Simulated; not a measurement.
# BSi2Ni6, a composed functional +U: a self-consistent calculation at fixed positions

Program: an electronic-structure code (development build), plane waves with its own PAW datasets. The cell is a crystal's, with a point defect. It was generated, and needn't be a real material.

## Input

Lengths are in Å, energies in eV and positions fractional. Keys for the starting density, mixing and convergence are left out.

```yaml
crystal:
  lattice:
    - [6.238731, -0.133682, 0.059894]
    - [-3.235137, 5.320503, -0.041106]
    - [0.028402, -0.00611, 2.745687]
  atoms:
    - { symbol: B, position: [0.013084, 0.005463, 0.566044] }
    - { symbol: Si, position: [0.351794, 0.645509, 0.013654] }
    - { symbol: Ni, position: [0.646793, 0.343572, 0.037912] }
    - { symbol: Ni, position: [0.622726, 0.00513, 0.484194] }
    - { symbol: Si, position: [0.386057, 0.381293, 0.507938] }
    - { symbol: Ni, position: [0.994469, 0.582235, 0.550336] }
    - { symbol: Ni, position: [0.238382, 0.003353, 0.019893] }
    - { symbol: Ni, position: [0.758401, 0.756079, 0.068702] }
    - { symbol: Ni, position: [0.986161, 0.249424, 0.991234] }
kpoints:
  mp_grid: { grid: [4, 4, 7], shift: [0.0, 0.5, 0.0] }
magnetization:
  spin_polarized: false
scf:
  occupations: { method: fermi_dirac }
  lower_state_search: "off"
hamiltonian:
  pseudopotentials: { kind: paw }
  xc: { exchange: r2scan, correlation: pbe }
  hubbard:
    projectors: all-electron-ortho-atomic
    sites: [{ species: Ni, l: d, u_eff: 1.28 }]
basis:
  ecutwfc: 500
```

## Result

- Free energy: -36499.1619 eV per cell, -4055.4624 eV per atom (its zero depends on the PAW datasets)
- Energy extrapolated to zero smearing: -36499.0738 eV per cell
- Valence electrons: 119
- k-points at the start of the run: 56
- Spin: not polarised

Electrons near each atom are the smooth valence density's integral over a sphere (radii in Å: B 1.15, Si 1.40, Ni 1.38). The spheres may overlap, only waves up to 11 Å⁻¹ are summed, and the values aren't ionic charges.

| Atom | Electrons |
|---|---|
| B 1 | 3.21 |
| Si 2 | 4.22 |
| Ni 3 | 18.46 |
| Ni 4 | 18.04 |
| Si 5 | 4.31 |
| Ni 6 | 18.01 |
| Ni 7 | 18.36 |
| Ni 8 | 18.42 |
| Ni 9 | 18.36 |

Eigenvalues of the Hubbard occupation matrices (for one spin):

- Ni 3 3d: 0.86 0.89 0.90 0.91 0.92
- Ni 4 3d: 0.85 0.88 0.89 0.92 0.94
- Ni 6 3d: 0.84 0.87 0.88 0.93 0.94
- Ni 7 3d: 0.83 0.88 0.90 0.91 0.91
- Ni 8 3d: 0.84 0.86 0.90 0.91 0.93
- Ni 9 3d: 0.84 0.87 0.90 0.91 0.93

Long-wave Fourier components of the smooth valence density, as its integral over the cell times exp(-iG·r), in electrons:

| h k l | d, Å | Re | Im |
|---|---|---|---|
| 1 -1 0 | 5.465 | -10.6 | -10.9 |
| 1 0 0 | 5.261 | 11.8 | 22.3 |
| 0 1 0 | 5.250 | 8.79 | -6.17 |
| 2 -1 0 | 3.117 | -11.0 | 6.60 |
| 1 -2 0 | 3.110 | -0.58 | -3.76 |
| 1 1 0 | 2.997 | -17.1 | -8.02 |
| 0 0 1 | 2.745 | 24.1 | -6.24 |
| 2 -2 0 | 2.732 | -14.6 | 1.15 |
| 2 0 0 | 2.630 | -2.03 | -21.4 |
| 0 2 0 | 2.625 | 2.67 | 0.33 |
| 1 -1 1 | 2.472 | 22.8 | -19.2 |
| 1 0 1 | 2.449 | 9.36 | 7.76 |
| 0 1 -1 | 2.437 | 1.64 | -11.6 |
| 1 -1 -1 | 2.434 | 26.9 | -6.55 |

This state isn't known to be the ground state.
